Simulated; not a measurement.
# IS, r2SCAN: a self-consistent calculation at fixed positions

Program: an electronic-structure code (development build), plane waves with its own PAW datasets. The cell is a known structure type with other elements put in, at an estimated volume, with no exact symmetry. It was generated, and needn't be a real material.

## Input

Lengths are in Å, energies in eV and positions fractional. Keys for the starting density, mixing and convergence are left out.

```yaml
crystal:
  lattice:
    - [0.05262422, 3.0391952, 2.9954263]
    - [3.11619671, -0.04164841, 3.08969892]
    - [3.09827275, 3.11554486, -0.02372544]
  atoms:
    - { symbol: I, position: [0.98689, 0.992542, 0.004179] }
    - { symbol: S, position: [0.258647, 0.243192, 0.230248] }
kpoints:
  mp_grid: { grid: [5, 5, 5], shift: [0.5, 0.5, 0.5] }
magnetization:
  spin_polarized: false
scf:
  occupations: { method: gaussian, width: 0.1744 }
  lower_state_search: "off"
hamiltonian:
  pseudopotentials: { kind: paw }
  xc: r2scan
basis:
  ecutwfc: 500
```

## Result

- Free energy: -8431.2255 eV per cell, -4215.6127 eV per atom (its zero depends on the PAW datasets)
- Energy extrapolated to zero smearing: -8431.2127 eV per cell
- Valence electrons: 23
- k-points at the start of the run: 63
- Spin: not polarised

Electrons near each atom are the smooth valence density's integral over a sphere (radii in Å: I 1.40, S 1.32). The spheres may overlap, only waves up to 11 Å⁻¹ are summed, and the values aren't ionic charges.

| Atom | Electrons |
|---|---|
| I 1 | 15.02 |
| S 2 | 5.23 |

Long-wave Fourier components of the smooth valence density, as its integral over the cell times exp(-iG·r), in electrons:

| h k l | d, Å | Re | Im |
|---|---|---|---|
| 0 1 0 | 3.613 | 11.6 | -2.80 |
| 0 0 1 | 3.584 | 11.9 | -3.59 |
| 1 1 1 | 3.548 | 11.0 | 4.43 |
| 1 0 0 | 3.467 | 11.0 | -2.27 |
| 1 0 1 | 3.096 | 7.59 | 0.41 |
| 0 1 1 | 3.080 | 7.62 | -0.28 |
| 1 1 0 | 3.052 | 7.46 | 1.38 |
| 0 1 -1 | 2.217 | 8.48 | 0.44 |
| 1 1 2 | 2.197 | 8.36 | 0.83 |
| 1 2 1 | 2.194 | 8.33 | 1.27 |
| 1 -1 0 | 2.171 | 8.37 | 0.13 |
| 1 0 -1 | 2.143 | 8.10 | 0.56 |
| 2 1 1 | 2.133 | 8.04 | 1.36 |
| 1 0 2 | 1.886 | 5.86 | 0.72 |

This state isn't known to be the ground state.
